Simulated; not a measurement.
# Ni2SnHf, PBE: a self-consistent calculation at fixed positions

Program: an electronic-structure code (development build), plane waves with its own PAW datasets. The cell is a known structure type with other elements put in, at an estimated volume. It was generated, and needn't be a real material.

## Input

Lengths are in Å, energies in eV and positions fractional. Keys for the starting density, mixing and convergence are left out.

```yaml
crystal:
  lattice:
    - [0.0, 3.118071, 3.118071]
    - [3.118071, 0.0, 3.118071]
    - [3.118071, 3.118071, 0.0]
  atoms:
    - { symbol: Ni, position: [0.25, 0.25, 0.25] }
    - { symbol: Ni, position: [0.75, 0.75, 0.75] }
    - { symbol: Sn, position: [0.0, 0.0, 0.0] }
    - { symbol: Hf, position: [0.5, 0.5, 0.5] }
kpoints:
  mp_grid: { grid: [5, 5, 5], shift: [0.0, 0.0, 0.0] }
magnetization:
  spin_polarized: false
scf:
  occupations: { method: gaussian, width: 0.0227 }
  lower_state_search: "off"
hamiltonian:
  pseudopotentials: { kind: paw }
  xc: pbe
basis:
  ecutwfc: 420
```

## Result

- Free energy: -33426.9332 eV per cell, -8356.7333 eV per atom (its zero depends on the PAW datasets)
- Energy extrapolated to zero smearing: -33426.9326 eV per cell
- Valence electrons: 76
- k-points at the start of the run: 10
- Spin: not polarised

Electrons near each atom are the smooth valence density's integral over a sphere (radii in Å: Ni 1.38, Sn 1.40, Hf 1.40). The spheres may overlap, only waves up to 11 Å⁻¹ are summed, and the values aren't ionic charges.

| Atom | Electrons |
|---|---|
| Ni 1 | 17.88 |
| Ni 2 | 17.88 |
| Sn 3 | 12.43 |
| Hf 4 | 24.02 |

Long-wave Fourier components of the smooth valence density, as its integral over the cell times exp(-iG·r), in electrons:

| h k l | d, Å | Re | Im |
|---|---|---|---|
| 0 0 1 | 3.600 | -9.94 | 0.00 |
| 0 1 0 | 3.600 | -9.94 | 0.00 |
| 1 0 0 | 3.600 | -9.94 | 0.00 |
| 1 1 1 | 3.600 | -9.94 | 0.00 |
| 0 1 1 | 3.118 | -1.58 | 0.00 |
| 1 0 1 | 3.118 | -1.58 | 0.00 |
| 1 1 0 | 3.118 | -1.58 | 0.00 |
| 0 1 -1 | 2.205 | 42.0 | 0.00 |
| 1 0 -1 | 2.205 | 42.0 | 0.00 |
| 1 1 2 | 2.205 | 42.0 | 0.00 |
| 1 2 1 | 2.205 | 42.0 | 0.00 |
| 1 -1 0 | 2.205 | 42.0 | 0.00 |
| 2 1 1 | 2.205 | 42.0 | 0.00 |
| 0 1 2 | 1.880 | -6.45 | 0.00 |

This state isn't known to be the ground state.
